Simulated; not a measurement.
# MgB7P8, r2SCAN: a self-consistent calculation at fixed positions

Program: an electronic-structure code (development build), plane waves with its own PAW datasets. The cell is a crystal's, with a point defect. It was generated, and needn't be a real material.

## Input

Lengths are in Å, energies in eV and positions fractional. Keys for the starting density, mixing and convergence are left out.

```yaml
crystal:
  lattice:
    - [0.0, 4.56801054, 4.56801054]
    - [4.56801054, 0.0, 4.56801054]
    - [4.56801054, 4.56801054, 0.0]
  atoms:
    - { symbol: Mg, position: [0.0, 0.0, 0.0] }
    - { symbol: B, position: [0.0, 0.0, 0.5] }
    - { symbol: B, position: [0.0, 0.5, 0.0] }
    - { symbol: B, position: [0.0, 0.5, 0.5] }
    - { symbol: B, position: [0.5, 0.0, 0.0] }
    - { symbol: B, position: [0.5, 0.0, 0.5] }
    - { symbol: B, position: [0.5, 0.5, 0.0] }
    - { symbol: B, position: [0.5, 0.5, 0.5] }
    - { symbol: P, position: [0.122841636, 0.122841636, 0.122841636], spin: 0.25 }
    - { symbol: P, position: [0.122841636, 0.122841636, 0.631475092], spin: 0.25 }
    - { symbol: P, position: [0.122841636, 0.631475092, 0.122841636], spin: 0.25 }
    - { symbol: P, position: [0.125, 0.625, 0.625] }
    - { symbol: P, position: [0.631475092, 0.122841636, 0.122841636], spin: 0.25 }
    - { symbol: P, position: [0.625, 0.125, 0.625] }
    - { symbol: P, position: [0.625, 0.625, 0.125] }
    - { symbol: P, position: [0.625, 0.625, 0.625] }
kpoints:
  mp_grid: { grid: [4, 4, 4], shift: [0.0, 0.0, 0.0] }
magnetization:
  spin_polarized: true
scf:
  occupations: { method: fermi_dirac, width: 0.0665 }
hamiltonian:
  pseudopotentials: { kind: paw }
  xc: r2scan
basis:
  ecutwfc: 500
```

## Result

- Free energy: -9093.4366 eV per cell, -568.3398 eV per atom (its zero depends on the PAW datasets)
- Energy extrapolated to zero smearing: -9093.4272 eV per cell
- Valence electrons: 71
- k-points at the start of the run: 8
- Spin: collinear, with every site's spin moment under 0.01 μB

Electrons near each atom are the smooth valence density's integral over a sphere (radii in Å: Mg 1.40, B 1.15, P 1.39). The spheres may overlap, only waves up to 11 Å⁻¹ are summed, and the values aren't ionic charges.

| Atom | Electrons |
|---|---|
| Mg 1 | 11.42 |
| B 2 | 3.20 |
| B 3 | 3.20 |
| B 4 | 3.20 |
| B 5 | 3.20 |
| B 6 | 3.20 |
| B 7 | 3.20 |
| B 8 | 3.25 |
| P 9 | 5.27 |
| P 10 | 5.27 |
| P 11 | 5.27 |
| P 12 | 5.17 |
| P 13 | 5.27 |
| P 14 | 5.17 |
| P 15 | 5.17 |
| P 16 | 5.17 |

Long-wave Fourier components of the smooth valence density, as its integral over the cell times exp(-iG·r), in electrons:

| h k l | d, Å | Re | Im |
|---|---|---|---|
| 0 0 1 | 5.275 | 6.73 | 0.12 |
| 0 1 0 | 5.275 | 6.73 | 0.12 |
| 1 0 0 | 5.275 | 6.73 | 0.12 |
| 1 1 1 | 5.275 | 6.73 | -0.12 |
| 0 1 1 | 4.568 | 6.65 | 0.00 |
| 1 0 1 | 4.568 | 6.65 | 0.00 |
| 1 1 0 | 4.568 | 6.65 | 0.00 |
| 1 2 1 | 3.230 | 5.99 | 0.00 |
| 2 1 1 | 3.230 | 5.99 | 0.00 |
| 0 1 -1 | 3.230 | 5.99 | 0.00 |
| 1 0 -1 | 3.230 | 5.99 | 0.00 |
| 1 1 2 | 3.230 | 5.99 | 0.00 |
| 1 -1 0 | 3.230 | 5.99 | 0.00 |
| 0 1 2 | 2.755 | 5.69 | -0.05 |

This state isn't known to be the ground state.
